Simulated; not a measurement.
# ErF5, r2SCAN: a self-consistent calculation at fixed positions

Program: an electronic-structure code (development build), plane waves with its own PAW datasets. The system is an isolated atom, molecule or cluster in a periodic box.

## Input

Lengths are in Å, energies in eV and positions fractional. Keys for the starting density, mixing and convergence are left out.

```yaml
crystal:
  lattice:
    - [14.682417, 0.0, 0.0]
    - [0.0, 15.171631, 0.0]
    - [0.0, 0.0, 14.720791]
  atoms:
    - { symbol: Er, position: [0.49562273, 0.503029502, 0.511455475] }
    - { symbol: F, position: [0.483401282, 0.375458123, 0.613043057] }
    - { symbol: F, position: [0.392599374, 0.624541877, 0.525879889] }
    - { symbol: F, position: [0.612031712, 0.501992178, 0.386956943] }
    - { symbol: F, position: [0.387968288, 0.425854212, 0.407267843] }
    - { symbol: F, position: [0.599856, 0.57532481, 0.612369399] }
kpoints:
  mp_grid: { grid: [1, 1, 1], shift: [0.0, 0.0, 0.0] }
magnetization:
  spin_polarized: false
scf:
  occupations: { method: fermi_dirac }
  lower_state_search: standard
hamiltonian:
  pseudopotentials: { kind: paw }
  xc: r2scan
basis:
  ecutwfc: 500
```

## Result

- Free energy: -16140.2412 eV per cell, -2690.0402 eV per atom (its zero depends on the PAW datasets)
- Energy extrapolated to zero smearing: -16139.8634 eV per cell
- Valence electrons: 57
- k-points at the start of the run: 1
- Spin: not polarised

Electrons near each atom are the smooth valence density's integral over a sphere (radii in Å: Er 1.40, F 0.96). The spheres may overlap, only waves up to 11 Å⁻¹ are summed, and the values aren't ionic charges.

| Atom | Electrons |
|---|---|
| Er 1 | 19.45 |
| F 2 | 6.50 |
| F 3 | 6.52 |
| F 4 | 6.49 |
| F 5 | 6.48 |
| F 6 | 6.51 |

Long-wave Fourier components of the smooth valence density, as its integral over the cell times exp(-iG·r), in electrons:

| h k l | d, Å | Re | Im |
|---|---|---|---|
| 0 1 0 | 15.172 | -50.5 | 0.54 |
| 0 0 1 | 14.721 | -49.6 | 3.34 |
| 1 0 0 | 14.682 | -49.8 | -1.57 |
| 0 1 1 | 10.565 | 42.8 | -2.92 |
| 0 1 -1 | 10.565 | 45.5 | 0.12 |
| 1 1 0 | 10.551 | 42.8 | 0.44 |
| 1 -1 0 | 10.551 | 45.6 | -0.41 |
| 1 0 1 | 10.396 | 42.6 | -1.50 |
| 1 0 -1 | 10.396 | 44.6 | 6.83 |
| 1 1 1 | 8.576 | -37.3 | 1.86 |
| 1 1 -1 | 8.576 | -39.6 | -3.21 |
| 1 -1 1 | 8.576 | -39.1 | 0.70 |
| 1 -1 -1 | 8.576 | -39.8 | -3.96 |
| 0 2 0 | 7.586 | 34.5 | -0.99 |

This state isn't known to be the ground state.
